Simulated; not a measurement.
# O6F4K6, r2SCAN: a self-consistent calculation at fixed positions

Program: an electronic-structure code (development build), plane waves with its own PAW datasets. The cell is a known structure type with other elements put in, at an estimated volume, with no exact symmetry. It was generated, and needn't be a real material.

## Input

Lengths are in Å, energies in eV and positions fractional. Keys for the starting density, mixing and convergence are left out.

```yaml
crystal:
  lattice:
    - [3.65229248, 2.17240256, 5.38004706]
    - [-3.77613918, 2.25471742, 5.43185631]
    - [0.00936328, -4.36120258, 5.38011677]
  atoms:
    - { symbol: O, position: [0.921303, 0.752562, 0.577801] }
    - { symbol: O, position: [0.57824, 0.920179, 0.751702] }
    - { symbol: O, position: [0.749893, 0.577819, 0.922387] }
    - { symbol: O, position: [0.078256, 0.249127, 0.419974] }
    - { symbol: O, position: [0.421454, 0.075808, 0.254441] }
    - { symbol: O, position: [0.251767, 0.423312, 0.075272] }
    - { symbol: F, position: [0.998462, 0.999352, 0.002224] }
    - { symbol: F, position: [0.502489, 0.499969, 0.498625] }
    - { symbol: K, position: [0.316024, 0.754458, 0.182719] }
    - { symbol: K, position: [0.183759, 0.317172, 0.750644] }
    - { symbol: K, position: [0.758431, 0.178782, 0.317952] }
    - { symbol: K, position: [0.68395, 0.25834, 0.808739] }
    - { symbol: K, position: [0.813555, 0.680304, 0.253735] }
    - { symbol: K, position: [0.24979, 0.817604, 0.68194] }
    - { symbol: F, position: [0.750291, 0.74967, 0.74854] }
    - { symbol: F, position: [0.248583, 0.251304, 0.247949] }
kpoints:
  mp_grid: { grid: [3, 3, 3], shift: [0.0, 0.0, 0.0] }
magnetization:
  spin_polarized: false
scf:
  occupations: { method: methfessel_paxton, width: 0.2589 }
  lower_state_search: "off"
hamiltonian:
  pseudopotentials: { kind: paw }
  xc: r2scan
basis:
  ecutwfc: 500
```

## Result

- Free energy: -15877.9264 eV per cell, -992.3704 eV per atom (its zero depends on the PAW datasets)
- Energy extrapolated to zero smearing: -15877.8914 eV per cell
- Valence electrons: 118
- k-points at the start of the run: 14
- Spin: not polarised

Electrons near each atom are the smooth valence density's integral over a sphere (radii in Å: O 0.95, F 0.96, K 1.40). The spheres may overlap, only waves up to 11 Å⁻¹ are summed, and the values aren't ionic charges.

| Atom | Electrons |
|---|---|
| O 1 | 6.00 |
| O 2 | 6.02 |
| O 3 | 5.91 |
| O 4 | 6.00 |
| O 5 | 5.96 |
| O 6 | 5.91 |
| F 7 | 6.73 |
| F 8 | 6.74 |
| K 9 | 7.87 |
| K 10 | 7.87 |
| K 11 | 7.88 |
| K 12 | 7.87 |
| K 13 | 7.87 |
| K 14 | 7.87 |
| F 15 | 7.74 |
| F 16 | 7.69 |

Long-wave Fourier components of the smooth valence density, as its integral over the cell times exp(-iG·r), in electrons:

| h k l | d, Å | Re | Im |
|---|---|---|---|
| 0 1 0 | 6.088 | -0.10 | 0.21 |
| 0 0 1 | 6.074 | -0.51 | -0.03 |
| 1 0 0 | 5.941 | 0.30 | 0.21 |
| 1 1 1 | 5.397 | -0.65 | 0.08 |
| 1 1 0 | 5.122 | -8.31 | -1.03 |
| 0 1 1 | 5.044 | -8.84 | -0.53 |
| 1 0 1 | 5.042 | -8.71 | -1.00 |
| 0 1 -1 | 3.811 | 12.4 | 0.69 |
| 1 0 -1 | 3.739 | 13.0 | -0.20 |
| 1 -1 0 | 3.713 | 13.3 | 0.06 |
| 1 2 1 | 3.465 | 32.1 | -0.62 |
| 1 1 2 | 3.435 | 32.0 | -0.13 |
| 2 1 1 | 3.409 | 31.6 | -0.42 |
| 1 1 -1 | 3.226 | 0.21 | -0.05 |

This state isn't known to be the ground state.
